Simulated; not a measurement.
# NiNb2B2, a composed functional: a self-consistent calculation at fixed positions

Program: an electronic-structure code (development build), plane waves with its own PAW datasets. The cell is a known structure type with other elements put in, at an estimated volume. It was generated, and needn't be a real material.

## Input

Lengths are in Å, energies in eV and positions fractional. Keys for the starting density, mixing and convergence are left out.

```yaml
crystal:
  lattice:
    - [0.0, 0.0, 3.224793]
    - [3.584793, -2.307045, 1.612396]
    - [3.584793, 2.307045, -1.612396]
  atoms:
    - { symbol: Ni, position: [0.0, 0.0, 0.0] }
    - { symbol: Nb, position: [0.5, 0.7, 0.7] }
    - { symbol: Nb, position: [0.5, 0.3, 0.3] }
    - { symbol: B, position: [0.8, 0.7, 0.3] }
    - { symbol: B, position: [0.2, 0.3, 0.7] }
kpoints:
  mp_grid: { grid: [7, 5, 5], shift: [0.5, 0.0, 0.0] }
magnetization:
  spin_polarized: false
scf:
  occupations: { method: fermi_dirac }
  lower_state_search: "off"
hamiltonian:
  pseudopotentials: { kind: paw }
  xc: { exchange: r2scan, correlation: pbe }
basis:
  ecutwfc: 500
```

## Result

- Free energy: -15287.4456 eV per cell, -3057.4891 eV per atom (its zero depends on the PAW datasets)
- Energy extrapolated to zero smearing: -15287.4122 eV per cell
- Valence electrons: 50
- k-points at the start of the run: 54
- Spin: not polarised

Electrons near each atom are the smooth valence density's integral over a sphere (radii in Å: Ni 1.38, Nb 1.40, B 1.15). The spheres may overlap, only waves up to 11 Å⁻¹ are summed, and the values aren't ionic charges.

| Atom | Electrons |
|---|---|
| Ni 1 | 18.43 |
| Nb 2 | 11.73 |
| Nb 3 | 11.73 |
| B 4 | 3.23 |
| B 5 | 3.23 |

Long-wave Fourier components of the smooth valence density, as its integral over the cell times exp(-iG·r), in electrons:

| h k l | d, Å | Re | Im |
|---|---|---|---|
| 0 1 0 | 3.880 | 8.54 | 0.00 |
| 0 0 1 | 3.880 | 8.54 | 0.00 |
| 0 1 1 | 3.585 | 5.13 | 0.00 |
| 1 0 -1 | 2.941 | 14.9 | 0.00 |
| 1 1 0 | 2.941 | 14.9 | 0.00 |
| 1 1 -1 | 2.643 | 1.90 | 0.00 |
| 1 0 0 | 2.643 | 1.90 | 0.00 |
| 0 1 -1 | 2.307 | 19.8 | 0.00 |
| 1 2 0 | 2.127 | 18.0 | 0.00 |
| 1 -1 -1 | 2.127 | 18.0 | 0.00 |
| 1 0 -2 | 2.127 | 18.0 | 0.00 |
| 1 1 1 | 2.127 | 18.0 | 0.00 |
| 0 2 1 | 2.122 | 17.2 | 0.00 |
| 0 1 2 | 2.122 | 17.2 | 0.00 |

This state isn't known to be the ground state.
